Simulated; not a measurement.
# Ni2Yb2In4, r2SCAN with spin-orbit coupling: a self-consistent calculation at fixed positions

Program: an electronic-structure code (development build), plane waves with its own PAW datasets. The cell matches entry 1537001 of the Crystallography Open Database, at 0.999 times its volume per atom.

## Input

Lengths are in Å, energies in eV and positions fractional. Keys for the starting density, mixing and convergence are left out.

```yaml
crystal:
  lattice:
    - [4.305374, 0.0, 0.0]
    - [2.152687, -5.16341, 0.0]
    - [0.0, 0.0, -7.578666]
  atoms:
    - { symbol: Ni, position: [0.78122, 0.43756, 0.75] }
    - { symbol: Ni, position: [0.21878, 0.56244, 0.25] }
    - { symbol: Yb, position: [0.06221, 0.87558, 0.75] }
    - { symbol: Yb, position: [0.93779, 0.12442, 0.25] }
    - { symbol: In, position: [0.35197, 0.29606, 0.94763] }
    - { symbol: In, position: [0.64803, 0.70394, 0.44763] }
    - { symbol: In, position: [0.64803, 0.70394, 0.05237] }
    - { symbol: In, position: [0.35197, 0.29606, 0.55237] }
kpoints:
  mp_grid: { grid: [5, 4, 3], shift: [0.5, 0.5, 0.0] }
magnetization:
  noncollinear: true
  spin_orbit: true
scf:
  occupations: { method: cold, width: 0.0361 }
hamiltonian:
  pseudopotentials: { kind: paw_fr }
  xc: r2scan
basis:
  ecutwfc: 500
```

## Result

- Free energy: -61663.9734 eV per cell, -7707.9967 eV per atom (its zero depends on the PAW datasets)
- Energy extrapolated to zero smearing: -61663.9751 eV per cell
- Valence electrons: 136
- k-points at the start of the run: 20
- Spin: spinor wavefunctions, with every site's spin moment under 0.01 μB

Electrons near each atom are the smooth valence density's integral over a sphere (radii in Å: Ni 1.38, Yb 1.40, In 1.40). The spheres may overlap, only waves up to 11 Å⁻¹ are summed, and the values aren't ionic charges.

| Atom | Electrons |
|---|---|
| Ni 1 | 17.66 |
| Ni 2 | 17.66 |
| Yb 3 | 21.98 |
| Yb 4 | 21.98 |
| In 5 | 11.59 |
| In 6 | 11.59 |
| In 7 | 11.59 |
| In 8 | 11.59 |

Long-wave Fourier components of the smooth valence density, as its integral over the cell times exp(-iG·r), in electrons:

| h k l | d, Å | Re | Im |
|---|---|---|---|
| 0 1 0 | 5.163 | -13.0 | 0.00 |
| 0 1 1 | 4.267 | -3.36 | 0.00 |
| 0 1 -1 | 4.267 | 3.36 | 0.00 |
| 1 0 0 | 3.974 | 18.5 | 0.00 |
| 1 1 0 | 3.974 | 18.5 | 0.00 |
| 0 0 2 | 3.789 | -38.5 | 0.00 |
| 1 0 1 | 3.519 | -6.29 | 0.00 |
| 1 0 -1 | 3.519 | 6.29 | 0.00 |
| 1 1 1 | 3.519 | 6.29 | 0.00 |
| 1 1 -1 | 3.519 | -6.29 | 0.00 |
| 0 1 2 | 3.055 | -4.94 | 0.00 |
| 0 1 -2 | 3.055 | -4.94 | 0.00 |
| 1 0 2 | 2.742 | -47.0 | 0.00 |
| 1 0 -2 | 2.742 | -47.0 | 0.00 |

This state isn't known to be the ground state.
